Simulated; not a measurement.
# Pd2La2Mg4, a composed functional: a self-consistent calculation at fixed positions

Program: an electronic-structure code (development build), plane waves with its own PAW datasets. The cell is a known structure type with other elements put in, at an estimated volume. It was generated, and needn't be a real material.

## Input

Lengths are in Å, energies in eV and positions fractional. Keys for the starting density, mixing and convergence are left out.

```yaml
crystal:
  lattice:
    - [4.41972721, 0.0, 0.0]
    - [2.2098636, -5.19051928, 0.0]
    - [0.0, 0.0, -7.91743321]
  atoms:
    - { symbol: Pd, position: [0.77164, 0.45672, 0.75] }
    - { symbol: Pd, position: [0.22836, 0.54328, 0.25] }
    - { symbol: La, position: [0.05961, 0.88078, 0.75] }
    - { symbol: La, position: [0.94039, 0.11922, 0.25] }
    - { symbol: Mg, position: [0.35019, 0.29962, 0.9447] }
    - { symbol: Mg, position: [0.64981, 0.70038, 0.4447] }
    - { symbol: Mg, position: [0.64981, 0.70038, 0.0553] }
    - { symbol: Mg, position: [0.35019, 0.29962, 0.5553] }
kpoints:
  mp_grid: { grid: [5, 4, 3], shift: [0.5, 0.0, 0.5] }
magnetization:
  spin_polarized: false
scf:
  occupations: { method: fermi_dirac }
  lower_state_search: "off"
hamiltonian:
  pseudopotentials: { kind: paw }
  xc: { exchange: rpbe, correlation: pbe }
basis:
  ecutwfc: 420
```

## Result

- Free energy: -34191.1642 eV per cell, -4273.8955 eV per atom (its zero depends on the PAW datasets)
- Energy extrapolated to zero smearing: -34191.0683 eV per cell
- Valence electrons: 98
- k-points at the start of the run: 22
- Spin: not polarised

Electrons near each atom are the smooth valence density's integral over a sphere (radii in Å: Pd 1.40, La 1.40, Mg 1.40). The spheres may overlap, only waves up to 11 Å⁻¹ are summed, and the values aren't ionic charges.

| Atom | Electrons |
|---|---|
| Pd 1 | 17.36 |
| Pd 2 | 17.36 |
| La 3 | 8.24 |
| La 4 | 8.24 |
| Mg 5 | 9.05 |
| Mg 6 | 9.05 |
| Mg 7 | 9.05 |
| Mg 8 | 9.05 |

Long-wave Fourier components of the smooth valence density, as its integral over the cell times exp(-iG·r), in electrons:

| h k l | d, Å | Re | Im |
|---|---|---|---|
| 0 1 0 | 5.191 | -29.5 | 0.00 |
| 0 1 1 | 4.341 | 9.64 | 0.00 |
| 0 1 -1 | 4.341 | -9.64 | 0.00 |
| 1 0 0 | 4.066 | -3.91 | 0.00 |
| 1 1 0 | 4.066 | -3.90 | 0.00 |
| 0 0 2 | 3.959 | -15.2 | 0.00 |
| 1 0 1 | 3.617 | -14.0 | 0.00 |
| 1 0 -1 | 3.617 | 14.0 | 0.00 |
| 1 1 1 | 3.617 | 14.0 | 0.00 |
| 1 1 -1 | 3.617 | -14.0 | 0.00 |
| 0 1 2 | 3.148 | 10.2 | 0.00 |
| 0 1 -2 | 3.148 | 10.2 | 0.00 |
| 1 0 2 | 2.837 | -22.2 | 0.00 |
| 1 0 -2 | 2.837 | -22.2 | 0.00 |

This state isn't known to be the ground state.
